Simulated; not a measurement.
# Ge2Ag2Ba, PBE: a self-consistent calculation at fixed positions

Program: an electronic-structure code (development build), plane waves with its own PAW datasets. The cell matches entry 7209360 of the Crystallography Open Database, at 0.973 times its volume per atom.

## Input

Lengths are in Å, energies in eV and positions fractional. Keys for the starting density, mixing and convergence are left out.

```yaml
crystal:
  lattice:
    - [0.0, 4.53872, 0.0]
    - [4.53872, 0.0, 0.0]
    - [2.26936, 2.26936, -5.296825]
  atoms:
    - { symbol: Ge, position: [0.38, 0.38, 0.24] }
    - { symbol: Ge, position: [0.62, 0.62, 0.76] }
    - { symbol: Ag, position: [0.75, 0.25, 0.5] }
    - { symbol: Ag, position: [0.25, 0.75, 0.5] }
    - { symbol: Ba, position: [0.0, 0.0, 0.0] }
kpoints:
  mp_grid: { grid: [4, 4, 4], shift: [0.0, 0.0, 0.5] }
magnetization:
  spin_polarized: false
scf:
  occupations: { method: fermi_dirac }
  lower_state_search: "off"
hamiltonian:
  pseudopotentials: { kind: paw }
  xc: pbe
basis:
  ecutwfc: 420
```

## Result

- Free energy: -29722.2074 eV per cell, -5944.4415 eV per atom (its zero depends on the PAW datasets)
- Energy extrapolated to zero smearing: -29722.1726 eV per cell
- Valence electrons: 76
- k-points at the start of the run: 11
- Spin: not polarised

Electrons near each atom are the smooth valence density's integral over a sphere (radii in Å: Ge 1.40, Ag 1.40, Ba 1.40). The spheres may overlap, only waves up to 11 Å⁻¹ are summed, and the values aren't ionic charges.

| Atom | Electrons |
|---|---|
| Ge 1 | 13.00 |
| Ge 2 | 13.00 |
| Ag 3 | 18.17 |
| Ag 4 | 18.17 |
| Ba 5 | 7.38 |

Long-wave Fourier components of the smooth valence density, as its integral over the cell times exp(-iG·r), in electrons:

| h k l | d, Å | Re | Im |
|---|---|---|---|
| 0 0 1 | 5.297 | -24.6 | 0.00 |
| 0 1 0 | 4.172 | -11.0 | 0.00 |
| 0 1 1 | 4.172 | -11.0 | 0.00 |
| 1 0 0 | 4.172 | -11.0 | 0.00 |
| 1 0 1 | 4.172 | -11.0 | 0.00 |
| 1 1 1 | 3.209 | -2.56 | 0.00 |
| 1 -1 0 | 3.209 | -2.56 | 0.00 |
| 0 1 2 | 2.787 | 14.7 | 0.00 |
| 0 1 -1 | 2.787 | 14.7 | 0.00 |
| 1 0 2 | 2.787 | 14.7 | 0.00 |
| 1 0 -1 | 2.787 | 14.7 | 0.00 |
| 1 1 0 | 2.745 | 27.5 | 0.00 |
| 1 1 2 | 2.745 | 27.5 | 0.00 |
| 1 -1 1 | 2.745 | 27.5 | 0.00 |

This state isn't known to be the ground state.
